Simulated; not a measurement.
# Se2TbRb, PBEsol: a self-consistent calculation at fixed positions

Program: an electronic-structure code (development build), plane waves with its own PAW datasets. The cell is strained, with displaced atoms. It was generated, and needn't be a real material.

## Input

Lengths are in Å, energies in eV and positions fractional. Keys for the starting density, mixing and convergence are left out.

```yaml
crystal:
  lattice:
    - [2.525286, 3.738554, 0.021661]
    - [-2.079262, 3.481042, 0.048251]
    - [-0.19831, -2.331183, 8.073182]
  atoms:
    - { symbol: Se, position: [0.228622, 0.248017, 0.697393] }
    - { symbol: Se, position: [0.766967, 0.772347, 0.302014] }
    - { symbol: Tb, position: [0.504825, 0.495067, 0.498066] }
    - { symbol: Rb, position: [0.015852, 0.985629, 0.998843] }
kpoints:
  mp_grid: { grid: [5, 5, 3], shift: [0.0, 0.0, 0.5] }
magnetization:
  spin_polarized: false
scf:
  occupations: { method: gaussian, width: 0.0578 }
  lower_state_search: "off"
hamiltonian:
  pseudopotentials: { kind: paw }
  xc: pbesol
basis:
  ecutwfc: 420
```

## Result

- Free energy: -23903.1743 eV per cell, -5975.7936 eV per atom (its zero depends on the PAW datasets)
- Energy extrapolated to zero smearing: -23903.1138 eV per cell
- Valence electrons: 60
- k-points at the start of the run: 38
- Spin: not polarised

Electrons near each atom are the smooth valence density's integral over a sphere (radii in Å: Se 1.40, Tb 1.40, Rb 1.40). The spheres may overlap, only waves up to 11 Å⁻¹ are summed, and the values aren't ionic charges.

| Atom | Electrons |
|---|---|
| Se 1 | 14.97 |
| Se 2 | 14.98 |
| Tb 3 | 16.74 |
| Rb 4 | 7.46 |

Long-wave Fourier components of the smooth valence density, as its integral over the cell times exp(-iG·r), in electrons:

| h k l | d, Å | Re | Im |
|---|---|---|---|
| 0 0 1 | 8.095 | -19.3 | -0.17 |
| 0 0 2 | 4.047 | -0.82 | 0.35 |
| 1 0 0 | 4.028 | -5.25 | -0.09 |
| 1 0 -1 | 3.873 | -5.66 | -1.46 |
| 0 1 0 | 3.641 | -6.13 | -0.07 |
| 1 1 -1 | 3.542 | -4.71 | -0.10 |
| 0 1 -1 | 3.493 | -5.30 | 2.19 |
| 1 1 0 | 3.463 | -5.59 | 1.13 |
| 1 0 1 | 3.388 | 38.7 | -0.34 |
| 0 1 1 | 3.171 | 37.3 | -0.34 |
| 1 0 -2 | 3.127 | 3.90 | 0.28 |
| 1 1 -2 | 3.064 | 35.8 | -1.44 |
| 1 1 1 | 2.916 | 3.33 | -0.68 |
| 0 1 -2 | 2.899 | 4.30 | -0.57 |

This state isn't known to be the ground state.
